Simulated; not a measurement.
# NiMo, LDA: a self-consistent calculation at fixed positions

Program: an electronic-structure code (development build), plane waves with its own PAW datasets. The cell is a known structure type with other elements put in, at an estimated volume. It was generated, and needn't be a real material.

## Input

Lengths are in Å, energies in eV and positions fractional. Keys for the starting density, mixing and convergence are left out.

```yaml
crystal:
  lattice:
    - [2.977338, 0.0, 0.0]
    - [0.0, 2.977338, 0.0]
    - [0.0, 0.0, 2.977338]
  atoms:
    - { symbol: Ni, position: [0.0, 0.0, 0.0] }
    - { symbol: Mo, position: [0.5, 0.5, 0.5] }
kpoints:
  mp_grid: { grid: [6, 6, 6], shift: [0.0, 0.0, 0.0] }
magnetization:
  spin_polarized: false
scf:
  occupations: { method: fermi_dirac }
  lower_state_search: "off"
hamiltonian:
  pseudopotentials: { kind: paw }
  xc: lda
basis:
  ecutwfc: 420
```

## Result

- Free energy: -10615.7248 eV per cell, -5307.8624 eV per atom (its zero depends on the PAW datasets)
- Energy extrapolated to zero smearing: -10615.6724 eV per cell
- Valence electrons: 32
- k-points at the start of the run: 20
- Spin: not polarised

Electrons near each atom are the smooth valence density's integral over a sphere (radii in Å: Ni 1.38, Mo 1.40). The spheres may overlap, only waves up to 11 Å⁻¹ are summed, and the values aren't ionic charges.

| Atom | Electrons |
|---|---|
| Ni 1 | 18.17 |
| Mo 2 | 12.82 |

Long-wave Fourier components of the smooth valence density, as the integral over the cell of the density times exp(-iG·r), in electrons:

| h k l | d, Å | Re | Im |
|---|---|---|---|
| 0 0 1 | 2.977 | 5.95 | 0.00 |
| 0 1 0 | 2.977 | 5.95 | 0.00 |
| 1 0 0 | 2.977 | 5.95 | 0.00 |
| 0 1 1 | 2.105 | 15.6 | 0.00 |
| 0 1 -1 | 2.105 | 15.6 | 0.00 |
| 1 0 1 | 2.105 | 15.6 | 0.00 |
| 1 0 -1 | 2.105 | 15.6 | 0.00 |
| 1 1 0 | 2.105 | 15.6 | 0.00 |
| 1 -1 0 | 2.105 | 15.6 | 0.00 |
| 1 1 1 | 1.719 | 5.87 | 0.00 |
| 1 1 -1 | 1.719 | 5.87 | 0.00 |
| 1 -1 1 | 1.719 | 5.87 | 0.00 |
| 1 -1 -1 | 1.719 | 5.87 | 0.00 |
| 0 0 2 | 1.489 | 9.91 | 0.00 |

This state isn't known to be the ground state. Spin polarisation was switched off, and a magnetic state may lie much lower.
